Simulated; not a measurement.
# SMnO4, r2SCAN: a self-consistent calculation at fixed positions

Program: an electronic-structure code (development build), plane waves with its own PAW datasets. The cell is a known structure type with other elements put in, at an estimated volume. It was generated, and needn't be a real material.

## Input

Lengths are in Å, energies in eV and positions fractional. Keys for the starting density, mixing and convergence are left out.

```yaml
crystal:
  lattice:
    - [0.0, 4.614903, 0.0]
    - [4.614903, 0.0, 0.0]
    - [2.307451, 2.307451, -3.545972]
  atoms:
    - { symbol: S, position: [0.0, 0.0, 0.0] }
    - { symbol: Mn, position: [0.75, 0.25, 0.5] }
    - { symbol: O, position: [0.364, 0.002, 0.74] }
    - { symbol: O, position: [0.998, 0.104, 0.26] }
    - { symbol: O, position: [0.896, 0.258, 0.74] }
    - { symbol: O, position: [0.742, 0.636, 0.26] }
kpoints:
  mp_grid: { grid: [5, 5, 5], shift: [0.0, 0.0, 0.0] }
magnetization:
  spin_polarized: false
scf:
  occupations: { method: cold, width: 0.2725 }
  lower_state_search: "off"
hamiltonian:
  pseudopotentials: { kind: paw }
  xc: r2scan
basis:
  ecutwfc: 500
```

## Result

- Free energy: -7074.9879 eV per cell, -1179.1647 eV per atom (its zero depends on the PAW datasets)
- Energy extrapolated to zero smearing: -7074.9672 eV per cell
- Valence electrons: 45
- k-points at the start of the run: 21
- Spin: not polarised

Electrons near each atom are the smooth valence density's integral over a sphere (radii in Å: S 1.32, Mn 1.40, O 0.95). The spheres may overlap, only waves up to 11 Å⁻¹ are summed, and the values aren't ionic charges.

| Atom | Electrons |
|---|---|
| S 1 | 9.10 |
| Mn 2 | 18.84 |
| O 3 | 6.10 |
| O 4 | 6.10 |
| O 5 | 6.10 |
| O 6 | 6.10 |

Long-wave Fourier components of the smooth valence density, as its integral over the cell times exp(-iG·r), in electrons:

| h k l | d, Å | Re | Im |
|---|---|---|---|
| 0 1 1 | 3.868 | 8.68 | 16.1 |
| 1 0 1 | 3.868 | 8.68 | -16.1 |
| 0 1 0 | 3.868 | 8.68 | -16.1 |
| 1 0 0 | 3.868 | 8.68 | 16.1 |
| 0 0 1 | 3.546 | -9.63 | 0.00 |
| 1 -1 0 | 3.263 | -6.99 | 0.00 |
| 1 1 1 | 3.263 | -6.99 | 0.00 |
| 1 1 2 | 2.401 | 10.3 | 10.8 |
| 1 -1 1 | 2.401 | 10.3 | -10.8 |
| 1 -1 -1 | 2.401 | 10.3 | 10.8 |
| 1 1 0 | 2.401 | 10.3 | -10.8 |
| 0 2 1 | 2.308 | 2.65 | 0.00 |
| 2 0 1 | 2.308 | 2.65 | 0.00 |
| 0 1 2 | 2.104 | -3.09 | -5.49 |

This state isn't known to be the ground state.
